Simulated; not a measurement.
# Sn2Lu2Au2Zr, PBE with spin-orbit coupling: a self-consistent calculation at fixed positions

Program: an electronic-structure code (development build), plane waves with its own PAW datasets. The cell is a crystal's, with a point defect. It was generated, and needn't be a real material.

## Input

Lengths are in Å, energies in eV and positions fractional. Keys for the starting density, mixing and convergence are left out.

```yaml
crystal:
  lattice:
    - [-3.329736, -0.043327, 3.360689]
    - [3.3342, -0.045866, 3.365153]
    - [-0.002539, 6.669, -0.089194]
  atoms:
    - { symbol: Sn, position: [0.01793, 0.999127, 0.019899] }
    - { symbol: Sn, position: [0.495481, 0.484076, 0.507827] }
    - { symbol: Lu, position: [0.990124, 0.974623, 0.492729] }
    - { symbol: Lu, position: [0.496625, 0.471166, 0.010972] }
    - { symbol: Au, position: [0.023724, 0.505898, 0.254722] }
    - { symbol: Au, position: [0.481775, 0.99851, 0.726318] }
    - { symbol: Zr, position: [0.530161, 0.981021, 0.238626] }
kpoints:
  mp_grid: { grid: [4, 4, 3], shift: [0.5, 0.0, 0.5] }
magnetization:
  noncollinear: true
  spin_orbit: true
scf:
  occupations: { method: fermi_dirac, width: 0.0854 }
hamiltonian:
  pseudopotentials: { kind: paw_fr }
  xc: pbe
basis:
  ecutwfc: 420
```

## Result

- Free energy: -72111.5520 eV per cell, -10301.6503 eV per atom (its zero depends on the PAW datasets)
- Energy extrapolated to zero smearing: -72111.4841 eV per cell
- Valence electrons: 128
- k-points at the start of the run: 24
- Spin: spinor wavefunctions, with every site's spin moment under 0.01 μB

Electrons near each atom are the smooth valence density's integral over a sphere (radii in Å: Sn 1.40, Lu 1.40, Au 1.40, Zr 1.40). The spheres may overlap, only waves up to 11 Å⁻¹ are summed, and the values aren't ionic charges.

| Atom | Electrons |
|---|---|
| Sn 1 | 12.46 |
| Sn 2 | 12.40 |
| Lu 3 | 23.13 |
| Lu 4 | 23.08 |
| Au 5 | 18.08 |
| Au 6 | 18.00 |
| Zr 7 | 10.51 |

Long-wave Fourier components of the smooth valence density, as its integral over the cell times exp(-iG·r), in electrons:

| h k l | d, Å | Re | Im |
|---|---|---|---|
| 0 0 1 | 6.667 | -2.40 | -14.0 |
| 0 1 0 | 4.736 | 9.01 | 0.29 |
| 1 0 0 | 4.730 | -8.90 | -3.07 |
| 0 1 -1 | 3.897 | -21.2 | -24.6 |
| 1 0 -1 | 3.891 | -19.2 | 19.4 |
| 0 1 1 | 3.826 | -18.6 | 13.4 |
| 1 0 1 | 3.825 | -17.3 | -23.3 |
| 1 1 0 | 3.362 | 21.4 | 9.18 |
| 0 0 2 | 3.334 | 22.0 | -7.90 |
| 1 -1 0 | 3.332 | 22.0 | -4.24 |
| 1 1 -1 | 3.035 | -2.68 | -5.49 |
| 1 -1 1 | 2.981 | 5.36 | 2.00 |
| 1 -1 -1 | 2.980 | -2.53 | -4.28 |
| 1 1 1 | 2.970 | 5.89 | 1.27 |

This state isn't known to be the ground state.
